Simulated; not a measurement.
# ReO6Sr2Zn, a composed functional: a self-consistent calculation at fixed positions

Program: an electronic-structure code (development build), plane waves with its own PAW datasets. The cell is strained, with displaced atoms. It was generated, and needn't be a real material.

## Input

Lengths are in Å, energies in eV and positions fractional. Keys for the starting density, mixing and convergence are left out.

```yaml
crystal:
  lattice:
    - [0.028692, 5.473168, -0.05151]
    - [5.553501, 0.028692, 0.015236]
    - [2.780164, 2.787889, -4.041589]
  atoms:
    - { symbol: Re, position: [0.497665, 0.503271, 0.001607] }
    - { symbol: O, position: [0.271215, 0.257559, 0.481634] }
    - { symbol: O, position: [0.756575, 0.740041, 0.501832] }
    - { symbol: O, position: [0.214326, 0.287445, 0.997498] }
    - { symbol: O, position: [0.298878, 0.774859, 0.986445] }
    - { symbol: O, position: [0.780954, 0.712303, 0.987105] }
    - { symbol: O, position: [0.702638, 0.227793, 0.98458] }
    - { symbol: Sr, position: [0.765182, 0.259515, 0.496584] }
    - { symbol: Sr, position: [0.263246, 0.750074, 0.501344] }
    - { symbol: Zn, position: [0.005801, 0.998241, 0.996222] }
kpoints:
  mp_grid: { grid: [4, 4, 5], shift: [0.0, 0.0, 0.5] }
magnetization:
  spin_polarized: false
scf:
  occupations: { method: fermi_dirac }
  lower_state_search: "off"
hamiltonian:
  pseudopotentials: { kind: paw }
  xc: { exchange: r2scan, correlation: pbe }
basis:
  ecutwfc: 500
```

## Result

- Free energy: -24733.4299 eV per cell, -2473.3430 eV per atom (its zero depends on the PAW datasets)
- Energy extrapolated to zero smearing: -24733.3488 eV per cell
- Valence electrons: 83
- k-points at the start of the run: 42
- Spin: not polarised

Electrons near each atom are the smooth valence density's integral over a sphere (radii in Å: Re 1.40, O 0.95, Sr 1.40, Zn 1.40). The spheres may overlap, only waves up to 11 Å⁻¹ are summed, and the values aren't ionic charges.

| Atom | Electrons |
|---|---|
| Re 1 | 14.66 |
| O 2 | 5.78 |
| O 3 | 5.76 |
| O 4 | 5.78 |
| O 5 | 5.84 |
| O 6 | 5.81 |
| O 7 | 5.81 |
| Sr 8 | 8.04 |
| Sr 9 | 8.03 |
| Zn 10 | 11.84 |

Long-wave Fourier components of the smooth valence density, as its integral over the cell times exp(-iG·r), in electrons:

| h k l | d, Å | Re | Im |
|---|---|---|---|
| 0 1 0 | 4.582 | -2.97 | 0.29 |
| 1 0 1 | 4.565 | -2.43 | -0.38 |
| 0 1 1 | 4.558 | -2.11 | 0.57 |
| 1 0 0 | 4.486 | -2.30 | -0.40 |
| 0 0 1 | 4.023 | 17.7 | 0.95 |
| 1 1 1 | 3.918 | 16.7 | 0.99 |
| 1 -1 0 | 3.877 | 16.8 | -0.26 |
| 1 1 2 | 2.820 | 14.4 | -0.81 |
| 1 -1 1 | 2.816 | 14.9 | -0.39 |
| 1 1 0 | 2.794 | 14.4 | -0.80 |
| 0 2 1 | 2.777 | 16.7 | -0.88 |
| 1 -1 -1 | 2.768 | 14.3 | 0.97 |
| 2 0 1 | 2.736 | 17.0 | -3.92 |
| 1 0 2 | 2.426 | 0.50 | -0.14 |

This state isn't known to be the ground state.
